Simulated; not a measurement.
# Mo2Cd2F8, r2SCAN: a self-consistent calculation at fixed positions

Program: an electronic-structure code (development build), plane waves with its own PAW datasets. The cell is a known structure type with other elements put in, then strained and with its atoms displaced. It was generated, and needn't be a real material.

## Input

Lengths are in Å, energies in eV and positions fractional. Keys for the starting density, mixing and convergence are left out.

```yaml
crystal:
  lattice:
    - [0.029351, 5.414736, -0.021797]
    - [5.44004, 0.029351, -0.003361]
    - [2.738345, 2.745709, -5.90359]
  atoms:
    - { symbol: Mo, position: [0.37535, 0.124502, 0.748381] }
    - { symbol: Mo, position: [0.628041, 0.876663, 0.250801] }
    - { symbol: Cd, position: [0.880063, 0.619023, 0.747621] }
    - { symbol: Cd, position: [0.128261, 0.376906, 0.250993] }
    - { symbol: F, position: [0.138914, 0.279305, 0.91729] }
    - { symbol: F, position: [0.776133, 0.944575, 0.42392] }
    - { symbol: F, position: [0.458163, 0.803933, 0.913594] }
    - { symbol: F, position: [0.298506, 0.63322, 0.412378] }
    - { symbol: F, position: [0.871319, 0.72288, 0.081114] }
    - { symbol: F, position: [0.22177, 0.047357, 0.585113] }
    - { symbol: F, position: [0.542234, 0.194936, 0.091812] }
    - { symbol: F, position: [0.694806, 0.36539, 0.581461] }
kpoints:
  mp_grid: { grid: [4, 4, 3], shift: [0.0, 0.5, 0.5] }
magnetization:
  spin_polarized: false
scf:
  occupations: { method: gaussian, width: 0.2902 }
  lower_state_search: "off"
hamiltonian:
  pseudopotentials: { kind: paw }
  xc: r2scan
basis:
  ecutwfc: 500
```

## Result

- Free energy: -32944.8047 eV per cell, -2745.4004 eV per atom (its zero depends on the PAW datasets)
- Energy extrapolated to zero smearing: -32944.5612 eV per cell
- Valence electrons: 124
- k-points at the start of the run: 24
- Spin: not polarised

Electrons near each atom are the smooth valence density's integral over a sphere (radii in Å: Mo 1.40, Cd 1.40, F 0.96). The spheres may overlap, only waves up to 11 Å⁻¹ are summed, and the values aren't ionic charges.

| Atom | Electrons |
|---|---|
| Mo 1 | 13.83 |
| Mo 2 | 13.69 |
| Cd 3 | 18.57 |
| Cd 4 | 18.56 |
| F 5 | 6.81 |
| F 6 | 6.79 |
| F 7 | 6.79 |
| F 8 | 6.78 |
| F 9 | 6.80 |
| F 10 | 6.80 |
| F 11 | 6.80 |
| F 12 | 6.80 |

Long-wave Fourier components of the smooth valence density, as its integral over the cell times exp(-iG·r), in electrons:

| h k l | d, Å | Re | Im |
|---|---|---|---|
| 0 0 1 | 5.891 | -0.80 | -0.03 |
| 0 1 1 | 4.941 | -3.08 | -0.07 |
| 0 1 0 | 4.937 | -3.59 | -0.04 |
| 1 0 1 | 4.935 | -3.58 | 0.04 |
| 1 0 0 | 4.905 | 3.27 | -0.79 |
| 1 1 1 | 3.858 | 1.34 | -0.21 |
| 1 -1 0 | 3.817 | -0.60 | -0.30 |
| 1 1 2 | 3.237 | 45.4 | -0.24 |
| 1 1 0 | 3.218 | -46.3 | 1.18 |
| 1 -1 1 | 3.210 | 45.6 | -0.52 |
| 1 -1 -1 | 3.196 | -44.1 | 0.94 |
| 1 0 2 | 3.191 | -0.21 | 0.97 |
| 0 1 2 | 3.186 | 1.22 | 0.15 |
| 0 1 -1 | 3.182 | 0.91 | -0.12 |

This state isn't known to be the ground state.
